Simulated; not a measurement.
# Te7Y3Co2, r2SCAN: a self-consistent calculation at fixed positions

Program: an electronic-structure code (development build), plane waves with its own PAW datasets. The cell is a crystal's, with a point defect. It was generated, and needn't be a real material.

## Input

Lengths are in Å, energies in eV and positions fractional. Keys for the starting density, mixing and convergence are left out.

```yaml
crystal:
  lattice:
    - [4.641416, 0.014065, 0.009212]
    - [2.278422, -13.917215, 0.019017]
    - [-0.009232, 0.004804, -4.653772]
  atoms:
    - { symbol: Te, position: [0.234193, 0.634359, 0.008561] }
    - { symbol: "Y", position: [0.809341, 0.372607, 0.95353] }
    - { symbol: Te, position: [0.057436, 0.841781, 0.472975] }
    - { symbol: Te, position: [0.930792, 0.174429, 0.52808] }
    - { symbol: "Y", position: [0.53924, 0.981785, 0.493785] }
    - { symbol: Te, position: [0.068657, 0.990341, 0.942229] }
    - { symbol: Te, position: [0.316092, 0.452101, 0.54319] }
    - { symbol: Te, position: [0.725466, 0.569802, 0.399949] }
    - { symbol: Te, position: [0.421544, 0.19157, 0.010983] }
    - { symbol: "Y", position: [0.590454, 0.818745, 0.010457] }
    - { symbol: Co, position: [0.395946, 0.236127, 0.525447] }
    - { symbol: Co, position: [0.63344, 0.739836, 0.507678] }
kpoints:
  mp_grid: { grid: [4, 2, 4], shift: [0.5, 0.5, 0.0] }
magnetization:
  spin_polarized: false
scf:
  occupations: { method: fermi_dirac }
  lower_state_search: "off"
hamiltonian:
  pseudopotentials: { kind: paw }
  xc: r2scan
basis:
  ecutwfc: 500
```

## Result

- Free energy: -70807.5509 eV per cell, -5900.6292 eV per atom (its zero depends on the PAW datasets)
- Energy extrapolated to zero smearing: -70807.3962 eV per cell
- Valence electrons: 179
- k-points at the start of the run: 16
- Spin: not polarised

Electrons near each atom are the smooth valence density's integral over a sphere (radii in Å: Te 1.40, Y 1.40, Co 1.39). The spheres may overlap, only waves up to 11 Å⁻¹ are summed, and the values aren't ionic charges.

| Atom | Electrons |
|---|---|
| Te 1 | 14.07 |
| Y 2 | 8.66 |
| Te 3 | 14.30 |
| Te 4 | 14.22 |
| Y 5 | 8.90 |
| Te 6 | 14.23 |
| Te 7 | 14.18 |
| Te 8 | 14.16 |
| Te 9 | 14.28 |
| Y 10 | 9.07 |
| Co 11 | 17.00 |
| Co 12 | 16.78 |

Long-wave Fourier components of the smooth valence density, as its integral over the cell times exp(-iG·r), in electrons:

| h k l | d, Å | Re | Im |
|---|---|---|---|
| 0 1 0 | 13.924 | 5.36 | 2.53 |
| 0 2 0 | 6.962 | -20.3 | -9.95 |
| 0 0 1 | 4.654 | -32.4 | 3.53 |
| 0 3 0 | 4.641 | -19.8 | 16.3 |
| 1 0 0 | 4.583 | -15.2 | -6.85 |
| 1 1 0 | 4.574 | -2.88 | 3.39 |
| 0 1 -1 | 4.417 | -4.39 | -6.78 |
| 0 1 1 | 4.411 | 17.0 | 4.85 |
| 1 -1 0 | 4.162 | 26.8 | -7.33 |
| 1 2 0 | 4.141 | 18.6 | 1.55 |
| 0 2 -1 | 3.873 | 19.8 | -3.56 |
| 0 2 1 | 3.865 | 7.57 | -4.28 |
| 1 -2 0 | 3.576 | 21.1 | -11.1 |
| 1 3 0 | 3.555 | 18.1 | -0.25 |

This state isn't known to be the ground state.
